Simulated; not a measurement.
# P8Na2Au2, r2SCAN: a self-consistent calculation at fixed positions

Program: an electronic-structure code (development build), plane waves with its own PAW datasets. The cell is a known structure type with other elements put in, at an estimated volume, with no exact symmetry. It was generated, and needn't be a real material.

## Input

Lengths are in Å, energies in eV and positions fractional. Keys for the starting density, mixing and convergence are left out.

```yaml
crystal:
  lattice:
    - [0.22054173, 6.51074739, -0.13018138]
    - [6.15581493, 0.22054173, 0.04334703]
    - [3.14786782, 3.48670934, -5.78975037]
  atoms:
    - { symbol: P, position: [0.806442, 0.314663, 0.730181] }
    - { symbol: P, position: [0.314892, 0.464499, 0.727972] }
    - { symbol: P, position: [0.452713, 0.960721, 0.727099] }
    - { symbol: P, position: [0.946998, 0.819615, 0.72741] }
    - { symbol: P, position: [0.692702, 0.540877, 0.275374] }
    - { symbol: P, position: [0.187919, 0.692359, 0.254638] }
    - { symbol: P, position: [0.03757, 0.195721, 0.271138] }
    - { symbol: P, position: [0.545809, 0.037842, 0.270357] }
    - { symbol: Na, position: [0.249615, 0.261165, 0.497119] }
    - { symbol: Na, position: [0.7535, 0.762011, 0.503453] }
    - { symbol: Au, position: [0.49273, 0.989315, 0.01207] }
    - { symbol: Au, position: [0.996675, 0.499225, 0.005894] }
kpoints:
  mp_grid: { grid: [3, 4, 3], shift: [0.0, 0.5, 0.0] }
magnetization:
  spin_polarized: false
scf:
  occupations: { method: gaussian, width: 0.0553 }
  lower_state_search: "off"
hamiltonian:
  pseudopotentials: { kind: paw }
  xc: r2scan
basis:
  ecutwfc: 500
```

## Result

- Free energy: -35365.5941 eV per cell, -2947.1328 eV per atom (its zero depends on the PAW datasets)
- Energy extrapolated to zero smearing: -35365.5903 eV per cell
- Valence electrons: 96
- k-points at the start of the run: 18
- Spin: not polarised

Electrons near each atom are the smooth valence density's integral over a sphere (radii in Å: P 1.39, Na 1.40, Au 1.40). The spheres may overlap, only waves up to 11 Å⁻¹ are summed, and the values aren't ionic charges.

| Atom | Electrons |
|---|---|
| P 1 | 4.28 |
| P 2 | 4.48 |
| P 3 | 4.25 |
| P 4 | 4.27 |
| P 5 | 4.60 |
| P 6 | 4.52 |
| P 7 | 4.46 |
| P 8 | 4.33 |
| Na 9 | 8.67 |
| Na 10 | 8.73 |
| Au 11 | 18.46 |
| Au 12 | 18.69 |

Long-wave Fourier components of the smooth valence density, as its integral over the cell times exp(-iG·r), in electrons:

| h k l | d, Å | Re | Im |
|---|---|---|---|
| 1 0 1 | 5.757 | -0.36 | -0.61 |
| 0 0 1 | 5.742 | 12.8 | -1.85 |
| 1 0 0 | 5.554 | 0.13 | 0.01 |
| 0 1 0 | 5.454 | 0.05 | 1.09 |
| 0 1 1 | 5.381 | -0.38 | 0.76 |
| 1 1 1 | 4.628 | -19.7 | -1.16 |
| 1 -1 0 | 4.315 | -19.0 | 1.13 |
| 1 1 2 | 3.635 | -40.2 | 2.08 |
| 1 1 0 | 3.573 | -40.1 | -0.74 |
| 1 -1 1 | 3.516 | -40.1 | 1.14 |
| 1 -1 -1 | 3.386 | -39.5 | -2.64 |
| 1 0 2 | 3.360 | 0.25 | 0.42 |
| 0 1 -1 | 3.273 | 0.04 | 1.32 |
| 2 0 1 | 3.247 | 28.6 | -0.41 |

This state isn't known to be the ground state.
